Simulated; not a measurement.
# RbLuN2, r2SCAN with spin-orbit coupling: a self-consistent calculation at fixed positions

Program: an electronic-structure code (development build), plane waves with its own PAW datasets. The cell is a known structure type with other elements put in, then strained and with its atoms displaced. It was generated, and needn't be a real material.

## Input

Lengths are in Å, energies in eV and positions fractional. Keys for the starting density, mixing and convergence are left out.

```yaml
crystal:
  lattice:
    - [3.507479, -0.064365, -0.037865]
    - [-1.809481, 2.939946, 0.071486]
    - [-0.033928, -1.824575, 6.379489]
  atoms:
    - { symbol: Rb, position: [0.085053, 0.070168, 0.997268] }
    - { symbol: Lu, position: [0.476487, 0.023741, 0.508528] }
    - { symbol: "N", position: [0.225486, 0.372332, 0.660218] }
    - { symbol: "N", position: [0.742077, 0.532185, 0.326042] }
kpoints:
  mp_grid: { grid: [6, 6, 3], shift: [0.5, 0.5, 0.0] }
magnetization:
  noncollinear: true
  spin_orbit: true
scf:
  occupations: { method: gaussian, width: 0.023 }
hamiltonian:
  pseudopotentials: { kind: paw_fr }
  xc: r2scan
basis:
  ecutwfc: 500
```

## Result

- Free energy: -18762.9100 eV per cell, -4690.7275 eV per atom (its zero depends on the PAW datasets)
- Energy extrapolated to zero smearing: -18762.9094 eV per cell
- Valence electrons: 44
- k-points at the start of the run: 54
- Spin: spinor wavefunctions, with every site's spin moment under 0.01 μB

Electrons near each atom are the smooth valence density's integral over a sphere (radii in Å: Rb 1.40, Lu 1.40, N 1.02). The spheres may overlap, only waves up to 11 Å⁻¹ are summed, and the values aren't ionic charges.

| Atom | Electrons |
|---|---|
| Rb 1 | 7.57 |
| Lu 2 | 23.45 |
| N 3 | 4.84 |
| N 4 | 4.71 |

Long-wave Fourier components of the smooth valence density, as its integral over the cell times exp(-iG·r), in electrons:

| h k l | d, Å | Re | Im |
|---|---|---|---|
| 0 0 1 | 6.410 | -20.0 | 1.13 |
| 0 0 2 | 3.205 | 18.5 | -2.10 |
| 1 -1 0 | 3.031 | -9.25 | -6.04 |
| 1 0 0 | 2.919 | -12.9 | -4.56 |
| 1 -1 1 | 2.878 | 13.7 | 4.77 |
| 0 1 -1 | 2.857 | -13.0 | -0.03 |
| 1 0 -1 | 2.823 | 13.7 | 0.98 |
| 0 1 0 | 2.808 | 14.3 | -5.79 |
| 1 -1 -1 | 2.620 | 21.6 | 4.20 |
| 1 0 1 | 2.517 | 22.9 | 0.59 |
| 0 1 -2 | 2.448 | 22.5 | -1.00 |
| 0 1 1 | 2.358 | -7.48 | 3.33 |
| 1 -1 2 | 2.349 | -8.65 | -3.29 |
| 1 0 -2 | 2.342 | -7.30 | -5.06 |

A later search on this cell and these settings reached a state 57 meV per atom lower, so the state above isn't the ground state.
